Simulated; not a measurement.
# Ti2F6, r2SCAN +U: a self-consistent calculation at fixed positions

Program: an electronic-structure code (development build), plane waves with its own PAW datasets. The cell is a known structure type with other elements put in, at an estimated volume. It was generated, and needn't be a real material.

## Input

Lengths are in Å, energies in eV and positions fractional. Keys for the starting density, mixing and convergence are left out.

```yaml
crystal:
  lattice:
    - [5.2570216, 0.0, 0.0]
    - [-2.6285103, 4.55271729, 0.0]
    - [-2.6285103, 1.51757277, 4.57297634]
  atoms:
    - { symbol: Ti, position: [0.0, 0.0, 0.0] }
    - { symbol: Ti, position: [0.5, 0.5, 0.5] }
    - { symbol: F, position: [0.144, 0.25, 0.25] }
    - { symbol: F, position: [0.75, 0.644, 0.25] }
    - { symbol: F, position: [0.356, 0.856, 0.25] }
    - { symbol: F, position: [0.856, 0.75, 0.75] }
    - { symbol: F, position: [0.25, 0.356, 0.75] }
    - { symbol: F, position: [0.644, 0.144, 0.75] }
kpoints:
  mp_grid: { grid: [4, 4, 4], shift: [0.0, 0.0, 0.5] }
magnetization:
  spin_polarized: true
scf:
  occupations: { method: fermi_dirac, width: 0.1302 }
hamiltonian:
  pseudopotentials: { kind: paw }
  xc: r2scan
  hubbard:
    projectors: all-electron-ortho-atomic
    sites: [{ species: Ti, l: d, u_eff: 4.87 }]
basis:
  ecutwfc: 500
```

## Result

- Free energy: -9874.4297 eV per cell, -1234.3037 eV per atom (its zero depends on the PAW datasets)
- Energy extrapolated to zero smearing: -9874.4297 eV per cell
- Valence electrons: 66
- k-points at the start of the run: 32 (the crystal's symmetry wasn't imposed)
- Spin: collinear
- Total spin moment of the cell: about 2.0 μB

Electrons near each atom are the smooth valence density's integral over a sphere (radii in Å: Ti 1.40, F 0.96). The spheres may overlap, only waves up to 11 Å⁻¹ are summed, and the values aren't ionic charges. The spin moments are the program's own, from other spheres that don't overlap.

| Atom | Electrons | Spin moment, μB |
|---|---|---|
| Ti 1 | 11.31 | 0.74 |
| Ti 2 | 11.31 | 0.74 |
| F 3 | 6.80 | 0.00 |
| F 4 | 6.81 | 0.00 |
| F 5 | 6.80 | 0.00 |
| F 6 | 6.80 | 0.00 |
| F 7 | 6.81 | 0.00 |
| F 8 | 6.80 | 0.00 |

Long-wave Fourier components of the smooth valence density, as its integral over the cell times exp(-iG·r), in electrons:

| h k l | d, Å | Re | Im |
|---|---|---|---|
| 0 1 0 | 4.321 | 0.04 | 0.00 |
| 1 -1 -1 | 4.321 | -0.04 | 0.00 |
| 0 1 1 | 3.793 | 23.3 | 0.00 |
| 1 0 -1 | 3.793 | 23.3 | 0.00 |
| 1 -1 0 | 3.793 | 23.3 | 0.00 |
| 0 1 -1 | 2.739 | 7.31 | 0.00 |
| 1 0 1 | 2.739 | 7.26 | 0.00 |
| 1 -1 -2 | 2.739 | 7.31 | 0.00 |
| 1 1 0 | 2.628 | -0.93 | 0.00 |
| 1 -2 -1 | 2.628 | -0.83 | 0.00 |
| 2 -1 -1 | 2.628 | -0.93 | 0.00 |
| 0 1 2 | 2.350 | -0.20 | 0.00 |
| 1 -1 1 | 2.350 | 0.20 | 0.00 |
| 0 0 2 | 2.287 | -16.1 | 0.00 |

This state isn't known to be the ground state.
